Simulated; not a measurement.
# As4BrO6K, r2SCAN: a self-consistent calculation at fixed positions

Program: an electronic-structure code (development build), plane waves with its own PAW datasets. The cell matches entry 1528506 of the Crystallography Open Database, at 0.961 times its volume per atom.

## Input

Lengths are in Å, energies in eV and positions fractional. Keys for the starting density, mixing and convergence are left out.

```yaml
crystal:
  lattice:
    - [5.19037316, 0.0, 0.0]
    - [-2.59518658, 4.49499144, 0.0]
    - [0.0, 0.0, 8.85126373]
  atoms:
    - { symbol: As, position: [0.3333, 0.6667, 0.208] }
    - { symbol: As, position: [0.6666, 0.3333, 0.208] }
    - { symbol: As, position: [0.3333, 0.6667, 0.792] }
    - { symbol: As, position: [0.6667, 0.3334, 0.792] }
    - { symbol: Br, position: [0.0, 0.0, 0.0] }
    - { symbol: O, position: [0.5, 0.0, 0.318] }
    - { symbol: O, position: [0.5, 0.5, 0.318] }
    - { symbol: O, position: [0.0, 0.5, 0.318] }
    - { symbol: O, position: [0.0, 0.5, 0.682] }
    - { symbol: O, position: [0.5, 0.5, 0.682] }
    - { symbol: O, position: [0.5, 0.0, 0.682] }
    - { symbol: K, position: [0.0, 0.0, 0.5] }
kpoints:
  mp_grid: { grid: [4, 4, 2], shift: [0.0, 0.0, 0.5] }
magnetization:
  spin_polarized: false
scf:
  occupations: { method: fermi_dirac, width: 0.0901 }
  lower_state_search: "off"
hamiltonian:
  pseudopotentials: { kind: paw }
  xc: r2scan
basis:
  ecutwfc: 500
```

## Result

- Free energy: -27206.3839 eV per cell, -2267.1987 eV per atom (its zero depends on the PAW datasets)
- Energy extrapolated to zero smearing: -27206.3839 eV per cell
- Valence electrons: 112
- k-points at the start of the run: 10
- Spin: not polarised

Electrons near each atom are the smooth valence density's integral over a sphere (radii in Å: As 1.40, Br 1.40, O 0.95, K 1.40). The spheres may overlap, only waves up to 11 Å⁻¹ are summed, and the values aren't ionic charges.

| Atom | Electrons |
|---|---|
| As 1 | 15.19 |
| As 2 | 15.19 |
| As 3 | 15.19 |
| As 4 | 15.19 |
| Br 5 | 6.06 |
| O 6 | 5.84 |
| O 7 | 5.84 |
| O 8 | 5.84 |
| O 9 | 5.84 |
| O 10 | 5.84 |
| O 11 | 5.84 |
| K 12 | 7.79 |

Long-wave Fourier components of the smooth valence density, as its integral over the cell times exp(-iG·r), in electrons:

| h k l | d, Å | Re | Im |
|---|---|---|---|
| 0 0 1 | 8.851 | -1.60 | 0.00 |
| 1 -1 0 | 4.495 | -23.3 | -0.01 |
| 0 1 0 | 4.495 | -23.3 | 0.00 |
| 1 0 0 | 4.495 | -23.3 | 0.00 |
| 0 0 2 | 4.426 | -50.3 | 0.00 |
| 1 -1 1 | 4.008 | -3.79 | 0.00 |
| 1 -1 -1 | 4.008 | -3.79 | 0.00 |
| 0 1 1 | 4.008 | -3.79 | 0.00 |
| 0 1 -1 | 4.008 | -3.78 | 0.01 |
| 1 0 1 | 4.008 | -3.79 | 0.00 |
| 1 0 -1 | 4.008 | -3.78 | -0.01 |
| 1 -1 2 | 3.154 | 31.9 | 0.01 |
| 1 -1 -2 | 3.154 | 31.9 | 0.01 |
| 0 1 2 | 3.154 | 31.9 | -0.01 |

This state isn't known to be the ground state.
